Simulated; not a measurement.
# Cu2O6C2H4, a composed functional: a self-consistent calculation at fixed positions

Program: an electronic-structure code (development build), plane waves with its own PAW datasets. The cell is strained, with displaced atoms. It was generated, and needn't be a real material.

## Input

Lengths are in Å, energies in eV and positions fractional. Keys for the starting density, mixing and convergence are left out.

```yaml
crystal:
  lattice:
    - [3.297351, 0.006024, -0.005216]
    - [0.010982, 6.020991, -0.014907]
    - [-1.511937, -0.020546, 7.198166]
  atoms:
    - { symbol: Cu, position: [0.501755, 0.502458, 0.495709] }
    - { symbol: Cu, position: [0.499476, 0.998893, 0.500961] }
    - { symbol: O, position: [0.104238, 0.75268, 0.441317] }
    - { symbol: O, position: [0.893214, 0.249178, 0.556578] }
    - { symbol: O, position: [0.417756, 0.438121, 0.229254] }
    - { symbol: O, position: [0.576922, 0.940774, 0.771034] }
    - { symbol: O, position: [0.574632, 0.557294, 0.771507] }
    - { symbol: O, position: [0.425891, 0.06009, 0.228342] }
    - { symbol: C, position: [0.416266, 0.248796, 0.153309] }
    - { symbol: C, position: [0.588645, 0.750025, 0.848645] }
    - { symbol: H, position: [0.404955, 0.254234, 0.002594] }
    - { symbol: H, position: [0.589694, 0.748282, 0.996914] }
    - { symbol: H, position: [0.048236, 0.75034, 0.318259] }
    - { symbol: H, position: [0.946385, 0.24875, 0.684405] }
kpoints:
  mp_grid: { grid: [6, 3, 3], shift: [0.0, 0.0, 0.0] }
magnetization:
  spin_polarized: false
scf:
  occupations: { method: tetrahedron }
  lower_state_search: "off"
hamiltonian:
  pseudopotentials: { kind: paw }
  xc:
    exchange: { pbe: { weight: 1.0, kappa: 1.108, mu: 0.1093 } }
    correlation: { pbe: { weight: 1.0, beta: 0.0678 } }
basis:
  ecutwfc: 420
```

## Result

- Free energy: -17053.8937 eV per cell, -1218.1353 eV per atom (its zero depends on the PAW datasets)
- Valence electrons: 86
- k-points at the start of the run: 28
- Spin: not polarised

Electrons near each atom are the smooth valence density's integral over a sphere (radii in Å: Cu 1.40, O 0.95, C 1.06, H 0.66). The spheres may overlap, only waves up to 11 Å⁻¹ are summed, and the values aren't ionic charges.

| Atom | Electrons |
|---|---|
| Cu 1 | 18.82 |
| Cu 2 | 18.83 |
| O 3 | 5.88 |
| O 4 | 5.84 |
| O 5 | 5.93 |
| O 6 | 5.89 |
| O 7 | 5.88 |
| O 8 | 5.92 |
| C 9 | 5.52 |
| C 10 | 5.37 |
| H 11 | 0.85 |
| H 12 | 0.86 |
| H 13 | 1.30 |
| H 14 | 1.19 |

Long-wave Fourier components of the smooth valence density, as its integral over the cell times exp(-iG·r), in electrons:

| h k l | d, Å | Re | Im |
|---|---|---|---|
| 0 0 1 | 7.196 | -38.4 | -0.46 |
| 0 1 0 | 6.021 | 0.13 | 0.21 |
| 0 1 -1 | 4.629 | 7.35 | -0.82 |
| 0 1 1 | 4.606 | -7.58 | 0.11 |
| 0 0 2 | 3.598 | 18.7 | 0.80 |
| 1 0 0 | 3.226 | -42.8 | 0.10 |
| 1 0 -1 | 3.201 | 29.5 | -0.40 |
| 0 1 -2 | 3.095 | 12.8 | 1.48 |
| 0 1 2 | 3.082 | -12.6 | -0.57 |
| 0 2 0 | 3.010 | 26.7 | -0.01 |
| 1 1 0 | 2.846 | -0.06 | -0.15 |
| 1 -1 0 | 2.840 | 0.08 | 0.12 |
| 1 1 -1 | 2.832 | -18.9 | 0.77 |
| 1 -1 -1 | 2.821 | 18.4 | 0.35 |

This state isn't known to be the ground state.
